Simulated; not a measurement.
# Se4Ir2Ru, r2SCAN: a self-consistent calculation at fixed positions

Program: an electronic-structure code (development build), plane waves with its own PAW datasets. The cell is a slab in vacuum. It was generated, and needn't be a real material.

## Input

Lengths are in Å, energies in eV and positions fractional. Keys for the starting density, mixing and convergence are left out.

```yaml
crystal:
  lattice:
    - [6.458601, 0.0, 0.0]
    - [2.909616, 5.62103, 0.0]
    - [0.0, 0.0, 11.151907]
  atoms:
    - { symbol: Se, position: [0.072199, 0.624059, 0.249724] }
    - { symbol: Se, position: [0.649846, 0.507278, 0.174357] }
    - { symbol: Se, position: [0.216356, 0.038236, 0.100417] }
    - { symbol: Se, position: [0.72579, 0.98315, 0.019457] }
    - { symbol: Ir, position: [0.391228, 0.323152, 0.129529] }
    - { symbol: Ir, position: [0.342082, 0.810652, 0.298763] }
    - { symbol: Ru, position: [0.869053, 0.065964, 0.216438] }
kpoints:
  mp_grid: { grid: [3, 3, 1], shift: [0.0, 0.5, 0.0] }
magnetization:
  spin_polarized: false
scf:
  occupations: { method: fermi_dirac, width: 0.1046 }
  lower_state_search: "off"
hamiltonian:
  pseudopotentials: { kind: paw }
  xc: r2scan
basis:
  ecutwfc: 500
```

## Result

- Free energy: -51695.8209 eV per cell, -7385.1173 eV per atom (its zero depends on the PAW datasets)
- Energy extrapolated to zero smearing: -51695.6995 eV per cell
- Valence electrons: 114
- k-points at the start of the run: 5
- Spin: not polarised

Electrons near each atom are the smooth valence density's integral over a sphere (radii in Å: Se 1.40, Ir 1.40, Ru 1.40). The spheres may overlap, only waves up to 11 Å⁻¹ are summed, and the values aren't ionic charges.

| Atom | Electrons |
|---|---|
| Se 1 | 15.03 |
| Se 2 | 15.09 |
| Se 3 | 14.94 |
| Se 4 | 14.86 |
| Ir 5 | 15.85 |
| Ir 6 | 15.76 |
| Ru 7 | 15.00 |

Long-wave Fourier components of the smooth valence density, as its integral over the cell times exp(-iG·r), in electrons:

| h k l | d, Å | Re | Im |
|---|---|---|---|
| 0 0 1 | 11.152 | 44.5 | -82.6 |
| 1 0 0 | 5.736 | -4.64 | -5.84 |
| 0 1 0 | 5.621 | 14.9 | 3.60 |
| 0 0 2 | 5.576 | -29.3 | -40.0 |
| 1 1 0 | 5.461 | 16.5 | 8.79 |
| 1 0 1 | 5.101 | -17.2 | 7.00 |
| 1 0 -1 | 5.101 | 3.78 | 7.51 |
| 0 1 1 | 5.019 | 21.2 | -14.1 |
| 0 1 -1 | 5.019 | 8.27 | -14.5 |
| 1 1 1 | 4.905 | -1.73 | -7.85 |
| 1 1 -1 | 4.905 | -2.61 | 28.9 |
| 1 0 2 | 3.998 | -7.95 | 15.5 |
| 1 0 -2 | 3.998 | -10.6 | 2.74 |
| 0 1 2 | 3.959 | -2.72 | -14.1 |

This state isn't known to be the ground state.
